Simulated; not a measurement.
# P2VCl4, r2SCAN: a self-consistent calculation at fixed positions

Program: an electronic-structure code (development build), plane waves with its own PAW datasets. The cell is a known structure type with other elements put in, at an estimated volume. It was generated, and needn't be a real material.

## Input

Lengths are in Å, energies in eV and positions fractional. Keys for the starting density, mixing and convergence are left out.

```yaml
crystal:
  lattice:
    - [6.65974241, 0.0, 0.0]
    - [0.0, 6.65974241, 0.0]
    - [0.0, 0.0, 4.20214478]
  atoms:
    - { symbol: P, position: [0.0, 0.5, 0.5] }
    - { symbol: P, position: [0.5, 0.0, 0.5] }
    - { symbol: V, position: [0.0, 0.0, 0.0] }
    - { symbol: Cl, position: [0.221, 0.221, 0.0] }
    - { symbol: Cl, position: [0.779, 0.221, 0.0] }
    - { symbol: Cl, position: [0.779, 0.779, 0.0] }
    - { symbol: Cl, position: [0.221, 0.779, 0.0] }
kpoints:
  mp_grid: { grid: [3, 3, 4], shift: [0.5, 0.5, 0.5] }
magnetization:
  spin_polarized: false
scf:
  occupations: { method: fermi_dirac }
  lower_state_search: "off"
hamiltonian:
  pseudopotentials: { kind: paw }
  xc: r2scan
basis:
  ecutwfc: 500
```

## Result

- Free energy: -8765.6252 eV per cell, -1252.2322 eV per atom (its zero depends on the PAW datasets)
- Energy extrapolated to zero smearing: -8765.4670 eV per cell
- Valence electrons: 51
- k-points at the start of the run: 6
- Spin: not polarised

Electrons near each atom are the smooth valence density's integral over a sphere (radii in Å: P 1.39, V 1.40, Cl 1.28). The spheres may overlap, only waves up to 11 Å⁻¹ are summed, and the values aren't ionic charges.

| Atom | Electrons |
|---|---|
| P 1 | 3.69 |
| P 2 | 3.69 |
| V 3 | 13.13 |
| Cl 4 | 6.28 |
| Cl 5 | 6.28 |
| Cl 6 | 6.28 |
| Cl 7 | 6.28 |

Long-wave Fourier components of the smooth valence density, as its integral over the cell times exp(-iG·r), in electrons:

| h k l | d, Å | Re | Im |
|---|---|---|---|
| 0 1 0 | 6.660 | 15.9 | 0.00 |
| 1 0 0 | 6.660 | 15.9 | 0.00 |
| 1 1 0 | 4.709 | 4.81 | 0.00 |
| 1 -1 0 | 4.709 | 4.81 | 0.00 |
| 0 0 1 | 4.202 | 23.9 | 0.00 |
| 0 1 1 | 3.554 | 12.4 | 0.00 |
| 0 1 -1 | 3.554 | 12.4 | 0.00 |
| 1 0 1 | 3.554 | 12.4 | 0.00 |
| 1 0 -1 | 3.554 | 12.4 | 0.00 |
| 0 2 0 | 3.330 | -2.01 | 0.00 |
| 2 0 0 | 3.330 | -2.01 | 0.00 |
| 1 1 1 | 3.135 | 12.6 | 0.00 |
| 1 1 -1 | 3.135 | 12.6 | 0.00 |
| 1 -1 1 | 3.135 | 12.6 | 0.00 |

This state isn't known to be the ground state.
